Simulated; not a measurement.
# MgCNi3, PBE: a self-consistent calculation at fixed positions

Program: an electronic-structure code (development build), plane waves with its own PAW datasets. The cell is strained, with displaced atoms. It was generated, and needn't be a real material.

## Input

Lengths are in Å, energies in eV and positions fractional. Keys for the starting density, mixing and convergence are left out.

```yaml
crystal:
  lattice:
    - [3.85698, -0.000447, 0.004621]
    - [-0.000447, 3.873014, -0.002305]
    - [0.004621, -0.002305, 3.870933]
  atoms:
    - { symbol: Mg, position: [0.005993, 0.99943, 0.992827] }
    - { symbol: C, position: [0.503216, 0.499927, 0.500333] }
    - { symbol: Ni, position: [0.00673, 0.505893, 0.506729] }
    - { symbol: Ni, position: [0.504535, 0.99616, 0.49575] }
    - { symbol: Ni, position: [0.502496, 0.491443, 0.993467] }
kpoints:
  mp_grid: { grid: [5, 5, 5], shift: [0.0, 0.5, 0.5] }
magnetization:
  spin_polarized: false
scf:
  occupations: { method: fermi_dirac }
  lower_state_search: "off"
hamiltonian:
  pseudopotentials: { kind: paw }
  xc: pbe
basis:
  ecutwfc: 420
```

## Result

- Free energy: -19694.6061 eV per cell, -3938.9212 eV per atom (its zero depends on the PAW datasets)
- Energy extrapolated to zero smearing: -19694.5433 eV per cell
- Valence electrons: 68
- k-points at the start of the run: 63
- Spin: not polarised

Electrons near each atom are the smooth valence density's integral over a sphere (radii in Å: Mg 1.40, C 1.06, Ni 1.38). The spheres may overlap, only waves up to 11 Å⁻¹ are summed, and the values aren't ionic charges.

| Atom | Electrons |
|---|---|
| Mg 1 | 9.17 |
| C 2 | 4.02 |
| Ni 3 | 18.10 |
| Ni 4 | 18.07 |
| Ni 5 | 18.07 |

Long-wave Fourier components of the smooth valence density, as its integral over the cell times exp(-iG·r), in electrons:

| h k l | d, Å | Re | Im |
|---|---|---|---|
| 0 1 0 | 3.873 | -10.0 | 0.14 |
| 0 0 1 | 3.871 | -10.0 | 1.22 |
| 1 0 0 | 3.857 | -10.0 | -0.21 |
| 0 1 -1 | 2.740 | -4.14 | -0.34 |
| 0 1 1 | 2.736 | -4.11 | -2.60 |
| 1 0 1 | 2.736 | -4.09 | 0.75 |
| 1 -1 0 | 2.733 | -4.16 | -0.47 |
| 1 1 0 | 2.733 | -4.11 | 1.31 |
| 1 0 -1 | 2.729 | -4.16 | -0.58 |
| 1 -1 1 | 2.235 | 38.8 | -1.10 |
| 1 1 1 | 2.233 | 38.6 | -0.12 |
| 1 1 -1 | 2.232 | 38.7 | -1.27 |
| 1 -1 -1 | 2.230 | 38.6 | -2.24 |
| 0 2 0 | 1.937 | 37.2 | 0.87 |

This state isn't known to be the ground state.
